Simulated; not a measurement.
# Yb2Si4O4PrClBi2, PBE: a self-consistent calculation at fixed positions

Program: an electronic-structure code (development build), plane waves with its own PAW datasets. The cell is a stack of two films. It was generated, and needn't be a real material.

## Input

Lengths are in Å, energies in eV and positions fractional. Keys for the starting density, mixing and convergence are left out.

```yaml
crystal:
  lattice:
    - [3.813528, -0.059007, -0.014749]
    - [0.061516, -4.129857, -0.009414]
    - [-0.062603, 0.038329, 16.615888]
  atoms:
    - { symbol: Yb, position: [0.742348, 0.688346, 0.181165] }
    - { symbol: Yb, position: [0.270805, 0.683239, 0.359519] }
    - { symbol: Si, position: [0.747022, 0.201373, 0.037106] }
    - { symbol: Si, position: [0.263962, 0.208877, 0.219244] }
    - { symbol: Si, position: [0.254641, 0.179342, 0.105487] }
    - { symbol: Si, position: [0.759326, 0.165173, 0.291709] }
    - { symbol: O, position: [0.895485, 0.062386, 0.538777] }
    - { symbol: O, position: [0.313184, 0.549663, 0.546415] }
    - { symbol: O, position: [0.871021, 0.073763, 0.724315] }
    - { symbol: O, position: [0.295929, 0.530005, 0.723557] }
    - { symbol: Pr, position: [0.872507, 0.526972, 0.623966] }
    - { symbol: Cl, position: [0.862588, 0.526885, 0.908393] }
    - { symbol: Bi, position: [0.336194, 0.061001, 0.48434] }
    - { symbol: Bi, position: [0.372119, 0.056212, 0.785223] }
kpoints:
  mp_grid: { grid: [5, 4, 1], shift: [0.5, 0.5, 0.5] }
magnetization:
  spin_polarized: false
scf:
  occupations: { method: fermi_dirac }
  lower_state_search: "off"
hamiltonian:
  pseudopotentials: { kind: paw }
  xc: pbe
basis:
  ecutwfc: 420
```

## Result

- Free energy: -65210.3615 eV per cell, -4657.8830 eV per atom (its zero depends on the PAW datasets)
- Energy extrapolated to zero smearing: -65210.0406 eV per cell
- Valence electrons: 138
- k-points at the start of the run: 10
- Spin: not polarised

Electrons near each atom are the smooth valence density's integral over a sphere (radii in Å: Yb 1.40, Si 1.40, O 0.95, Pr 1.40, Cl 1.28, Bi 1.40). The spheres may overlap, only waves up to 11 Å⁻¹ are summed, and the values aren't ionic charges.

| Atom | Electrons |
|---|---|
| Yb 1 | 22.27 |
| Yb 2 | 22.25 |
| Si 3 | 3.35 |
| Si 4 | 4.26 |
| Si 5 | 4.11 |
| Si 6 | 3.71 |
| O 7 | 5.80 |
| O 8 | 5.72 |
| O 9 | 5.69 |
| O 10 | 5.64 |
| Pr 11 | 10.53 |
| Cl 12 | 6.14 |
| Bi 13 | 13.20 |
| Bi 14 | 12.73 |

Long-wave Fourier components of the smooth valence density, as its integral over the cell times exp(-iG·r), in electrons:

| h k l | d, Å | Re | Im |
|---|---|---|---|
| 0 0 1 | 16.615 | -26.5 | -10.2 |
| 0 0 2 | 8.308 | -18.5 | -6.13 |
| 0 0 3 | 5.538 | -15.7 | -6.29 |
| 0 0 4 | 4.154 | -1.06 | 5.51 |
| 0 1 0 | 4.128 | -6.24 | 20.8 |
| 0 1 -1 | 4.011 | -29.8 | -13.1 |
| 0 1 1 | 4.002 | 24.5 | 6.37 |
| 1 0 0 | 3.812 | -2.88 | -9.05 |
| 1 0 -1 | 3.722 | -2.95 | 21.6 |
| 1 0 1 | 3.709 | 4.91 | 30.5 |
| 0 1 -2 | 3.704 | 8.27 | -19.2 |
| 0 1 2 | 3.691 | 1.21 | -5.84 |
| 1 0 -2 | 3.475 | -30.3 | 1.17 |
| 1 0 2 | 3.455 | 36.5 | -16.3 |

This state isn't known to be the ground state.
